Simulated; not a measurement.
# PdO2H, a composed functional: a self-consistent calculation at fixed positions

Program: an electronic-structure code (development build), plane waves with its own PAW datasets. The cell is a known structure type with other elements put in, then strained and with its atoms displaced. It was generated, and needn't be a real material.

## Input

Lengths are in Å, energies in eV and positions fractional. Keys for the starting density, mixing and convergence are left out.

```yaml
crystal:
  lattice:
    - [3.07024, -0.036461, -0.023341]
    - [-1.566697, 2.577501, -0.089151]
    - [-1.58205, 0.689745, 4.519716]
  atoms:
    - { symbol: Pd, position: [0.017719, 0.014106, 0.99589], spin: 1.0 }
    - { symbol: O, position: [0.379144, 0.542883, 0.210175] }
    - { symbol: O, position: [0.624299, 0.388416, 0.781568] }
    - { symbol: H, position: [0.483163, 0.503107, 0.500078] }
kpoints:
  mp_grid: { grid: [7, 7, 4], shift: [0, 0, 0] }
magnetization:
  spin_polarized: true
scf:
  occupations: { method: methfessel_paxton, width: 0.0104 }
hamiltonian:
  pseudopotentials: { kind: paw }
  xc:
    exchange: hjs_pbesol
    correlation: pbesol
    exx: { coeff: 0.176, omega: 0.173 }
basis:
  ecutwfc: 420
```

## Result

- Free energy: -8056.8737 eV per cell, -2014.2184 eV per atom (its zero depends on the PAW datasets)
- Energy extrapolated to zero smearing: -8056.8737 eV per cell
- Valence electrons: 31
- k-points at the start of the run: 99
- Spin: collinear
- Total spin moment of the cell: about 1.0 μB

Electrons near each atom are the smooth valence density's integral over a sphere (radii in Å: Pd 1.40, O 0.95, H 0.66). The spheres may overlap, only waves up to 11 Å⁻¹ are summed, and the values aren't ionic charges. The spin moments are the program's own, from other spheres that don't overlap.

| Atom | Electrons | Spin moment, μB |
|---|---|---|
| Pd 1 | 18.34 | 0.49 |
| O 2 | 5.86 | 0.12 |
| O 3 | 5.80 | 0.14 |
| H 4 | 0.64 | 0.00 |

Long-wave Fourier components of the smooth valence density, as its integral over the cell times exp(-iG·r), in electrons:

| h k l | d, Å | Re | Im |
|---|---|---|---|
| 0 0 1 | 4.530 | 16.1 | 0.44 |
| 1 -1 -1 | 2.598 | 3.08 | 1.18 |
| 0 1 0 | 2.546 | 2.70 | -2.36 |
| 1 0 0 | 2.530 | 3.81 | -1.08 |
| 1 -1 0 | 2.500 | 12.5 | -0.75 |
| 1 0 -1 | 2.476 | 13.9 | -1.42 |
| 0 1 1 | 2.329 | 11.3 | -0.07 |
| 0 0 2 | 2.265 | 2.74 | 0.12 |
| 0 1 -1 | 2.124 | 4.17 | -1.72 |
| 1 -1 -2 | 2.068 | 3.92 | 0.63 |
| 1 0 1 | 2.013 | 2.70 | -0.69 |
| 1 0 -2 | 1.933 | 12.0 | -1.50 |
| 1 -1 1 | 1.927 | 12.3 | -1.12 |
| 0 1 2 | 1.791 | 10.9 | 1.10 |

This state isn't known to be the ground state.
